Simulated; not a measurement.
# Si2Ti6B, PBE +U: a self-consistent calculation at fixed positions

Program: an electronic-structure code (development build), plane waves with its own PAW datasets. The cell is a slab in vacuum. It was generated, and needn't be a real material.

## Input

Lengths are in Å, energies in eV and positions fractional. Keys for the starting density, mixing and convergence are left out.

```yaml
crystal:
  lattice:
    - [6.711777, 0.0, 0.0]
    - [3.356539, -5.754121, 0.0]
    - [0.0, 0.0, 12.197717]
  atoms:
    - { symbol: Si, position: [0.328492, 0.317786, 0.192571] }
    - { symbol: Si, position: [0.67611, 0.664413, 0.202675] }
    - { symbol: Ti, position: [0.400306, 0.610407, 0.061995], spin: 1.0 }
    - { symbol: Ti, position: [0.015177, 0.396714, 0.07226], spin: 1.0 }
    - { symbol: Ti, position: [0.612556, 0.999363, 0.071883], spin: 1.0 }
    - { symbol: Ti, position: [0.738991, 0.246727, 0.205184], spin: 1.0 }
    - { symbol: Ti, position: [0.982593, 0.773602, 0.201075], spin: 1.0 }
    - { symbol: Ti, position: [0.236695, 0.994466, 0.197365], spin: 1.0 }
    - { symbol: B, position: [0.04361, 0.977269, 0.063474] }
kpoints:
  mp_grid: { grid: [3, 3, 1], shift: [0.0, 0.5, 0.0] }
magnetization:
  spin_polarized: true
scf:
  occupations: { method: fermi_dirac }
  lower_state_search: "off"
hamiltonian:
  pseudopotentials: { kind: paw }
  xc: pbe
  hubbard:
    projectors: all-electron-ortho-atomic
    sites: [{ species: Ti, l: d, u_eff: 1.48 }]
basis:
  ecutwfc: 420
```

## Result

- Free energy: -16411.1752 eV per cell, -1823.4639 eV per atom (its zero depends on the PAW datasets)
- Energy extrapolated to zero smearing: -16411.0308 eV per cell
- Valence electrons: 83
- k-points at the start of the run: 5
- Spin: collinear
- Total spin moment of the cell: about 5.7 μB

Electrons near each atom are the smooth valence density's integral over a sphere (radii in Å: Si 1.40, Ti 1.40, B 1.15). The spheres may overlap, only waves up to 11 Å⁻¹ are summed, and the values aren't ionic charges. The spin moments are the program's own, from other spheres that don't overlap.

| Atom | Electrons | Spin moment, μB |
|---|---|---|
| Si 1 | 3.60 | -0.04 |
| Si 2 | 3.50 | -0.04 |
| Ti 3 | 10.71 | 1.12 |
| Ti 4 | 10.80 | 1.00 |
| Ti 5 | 10.80 | 0.95 |
| Ti 6 | 10.86 | 0.61 |
| Ti 7 | 10.96 | 0.19 |
| Ti 8 | 11.04 | -0.04 |
| B 9 | 2.61 | -0.09 |

Long-wave Fourier components of the smooth valence density, as its integral over the cell times exp(-iG·r), in electrons:

| h k l | d, Å | Re | Im |
|---|---|---|---|
| 0 0 1 | 12.198 | 47.0 | -55.8 |
| 0 0 2 | 6.099 | -8.32 | -47.6 |
| 1 1 0 | 5.798 | 4.69 | 1.07 |
| 1 0 0 | 5.798 | 4.27 | 0.17 |
| 0 1 0 | 5.754 | 6.07 | 0.85 |
| 1 1 1 | 5.237 | 0.28 | -5.26 |
| 1 1 -1 | 5.237 | -1.64 | 5.93 |
| 1 0 1 | 5.236 | 0.42 | -7.27 |
| 1 0 -1 | 5.236 | -2.04 | 4.64 |
| 0 1 1 | 5.204 | 0.04 | -6.44 |
| 0 1 -1 | 5.204 | 0.06 | 8.37 |
| 1 1 2 | 4.202 | -7.29 | -1.17 |
| 1 1 -2 | 4.202 | -8.28 | -0.26 |
| 1 0 2 | 4.202 | -8.76 | -4.68 |

This state isn't known to be the ground state.
